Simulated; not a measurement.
# Th4Te4O4, PBE: a self-consistent calculation at fixed positions

Program: an electronic-structure code (development build), plane waves with its own PAW datasets. The cell is strained, with displaced atoms. It was generated, and needn't be a real material.

## Input

Lengths are in Å, energies in eV and positions fractional. Keys for the starting density, mixing and convergence are left out.

```yaml
crystal:
  lattice:
    - [8.457103, 0.063356, -0.075725]
    - [0.031678, 4.089219, -0.044978]
    - [-0.069236, -0.082247, 7.691337]
  atoms:
    - { symbol: Th, position: [0.144944, 0.264317, 0.200991] }
    - { symbol: Th, position: [0.634849, 0.266428, 0.210157] }
    - { symbol: Th, position: [0.390211, 0.699716, 0.837586] }
    - { symbol: Th, position: [0.863181, 0.73896, 0.813445] }
    - { symbol: Te, position: [0.141007, 0.295696, 0.644481] }
    - { symbol: Te, position: [0.57703, 0.287129, 0.623598] }
    - { symbol: Te, position: [0.364048, 0.730866, 0.382229] }
    - { symbol: Te, position: [0.851532, 0.773389, 0.329157] }
    - { symbol: O, position: [0.380251, 0.259163, 0.032212] }
    - { symbol: O, position: [0.84679, 0.241948, 0.009586] }
    - { symbol: O, position: [0.134672, 0.809884, 0.006596] }
    - { symbol: O, position: [0.581686, 0.791177, 0.026335] }
kpoints:
  mp_grid: { grid: [2, 5, 3], shift: [0.0, 0.5, 0.0] }
magnetization:
  spin_polarized: false
scf:
  occupations: { method: fermi_dirac }
  lower_state_search: "off"
hamiltonian:
  pseudopotentials: { kind: paw }
  xc: pbe
basis:
  ecutwfc: 420
```

## Result

- Free energy: -83141.3871 eV per cell, -6928.4489 eV per atom (its zero depends on the PAW datasets)
- Energy extrapolated to zero smearing: -83141.3838 eV per cell
- Valence electrons: 136
- k-points at the start of the run: 16
- Spin: not polarised

Electrons near each atom are the smooth valence density's integral over a sphere (radii in Å: Th 1.40, Te 1.40, O 0.95). The spheres may overlap, only waves up to 11 Å⁻¹ are summed, and the values aren't ionic charges.

| Atom | Electrons |
|---|---|
| Th 1 | 8.52 |
| Th 2 | 8.62 |
| Th 3 | 8.69 |
| Th 4 | 8.36 |
| Te 5 | 14.24 |
| Te 6 | 14.34 |
| Te 7 | 14.32 |
| Te 8 | 14.38 |
| O 9 | 5.67 |
| O 10 | 5.62 |
| O 11 | 5.61 |
| O 12 | 5.70 |

Long-wave Fourier components of the smooth valence density, as its integral over the cell times exp(-iG·r), in electrons:

| h k l | d, Å | Re | Im |
|---|---|---|---|
| 1 0 0 | 8.455 | -8.54 | -3.80 |
| 0 0 1 | 7.689 | 0.13 | -5.13 |
| 1 0 -1 | 5.739 | -1.95 | 4.34 |
| 1 0 1 | 5.639 | 7.82 | 1.38 |
| 2 0 0 | 4.228 | -2.29 | 2.15 |
| 0 1 0 | 4.088 | -6.12 | -0.23 |
| 0 0 2 | 3.845 | -4.57 | -3.07 |
| 2 0 -1 | 3.733 | -12.5 | -6.04 |
| 1 1 0 | 3.702 | 0.95 | 5.50 |
| 2 0 1 | 3.677 | 12.2 | 10.7 |
| 1 -1 0 | 3.659 | 6.52 | 2.44 |
| 0 1 -1 | 3.642 | -7.27 | 8.01 |
| 0 1 1 | 3.578 | 18.8 | -3.60 |
| 1 0 -2 | 3.523 | -4.32 | -7.16 |

This state isn't known to be the ground state.
